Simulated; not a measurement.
# Hg4, PBE: a self-consistent calculation at fixed positions

Program: an electronic-structure code (development build), plane waves with its own PAW datasets. The cell is strained, with displaced atoms. It was generated, and needn't be a real material.

## Input

Lengths are in Å, energies in eV and positions fractional. Keys for the starting density, mixing and convergence are left out.

```yaml
crystal:
  lattice:
    - [5.12233, 0.964883, 2.209131]
    - [-1.702205, 0.992316, 2.184696]
    - [1.73382, -4.914251, 2.188026]
  atoms:
    - { symbol: Hg, position: [0.031745, 0.992011, 0.961197] }
    - { symbol: Hg, position: [0.931504, 0.625582, 0.445368] }
    - { symbol: Hg, position: [0.452149, 0.390513, 0.012553] }
    - { symbol: Hg, position: [0.552132, 0.962331, 0.519228] }
kpoints:
  mp_grid: { grid: [4, 6, 4], shift: [0.0, 0.0, 0.0] }
magnetization:
  spin_polarized: false
scf:
  occupations: { method: methfessel_paxton, width: 0.0336 }
  lower_state_search: "off"
hamiltonian:
  pseudopotentials: { kind: paw }
  xc: pbe
basis:
  ecutwfc: 420
```

## Result

- Free energy: -55251.4813 eV per cell, -13812.8703 eV per atom (its zero depends on the PAW datasets)
- Energy extrapolated to zero smearing: -55251.4813 eV per cell
- Valence electrons: 80
- k-points at the start of the run: 52
- Spin: not polarised

Electrons near each atom are the smooth valence density's integral over a sphere (radii in Å: Hg 1.40). The spheres may overlap, only waves up to 11 Å⁻¹ are summed, and the values aren't ionic charges.

| Atom | Electrons |
|---|---|
| Hg 1 | 18.69 |
| Hg 2 | 18.82 |
| Hg 3 | 18.69 |
| Hg 4 | 18.83 |

Long-wave Fourier components of the smooth valence density, as its integral over the cell times exp(-iG·r), in electrons:

| h k l | d, Å | Re | Im |
|---|---|---|---|
| 1 0 0 | 5.386 | -0.22 | 4.15 |
| 0 0 1 | 5.370 | 0.57 | -0.90 |
| 1 0 1 | 4.410 | 3.30 | -20.7 |
| 1 0 -1 | 3.393 | -0.60 | -15.0 |
| 0 1 0 | 2.867 | 5.93 | 4.29 |
| 2 0 1 | 2.701 | 8.92 | 1.28 |
| 1 -1 1 | 2.696 | 30.3 | -1.02 |
| 1 0 2 | 2.695 | -4.93 | 17.9 |
| 2 0 0 | 2.693 | 36.0 | 3.69 |
| 0 1 -1 | 2.692 | -2.84 | -24.2 |
| 0 0 2 | 2.685 | 40.8 | 7.97 |
| 1 -1 0 | 2.682 | 7.99 | -11.6 |
| 1 1 0 | 2.402 | -3.96 | 11.3 |
| 0 1 1 | 2.392 | 0.48 | -8.25 |

This state isn't known to be the ground state.
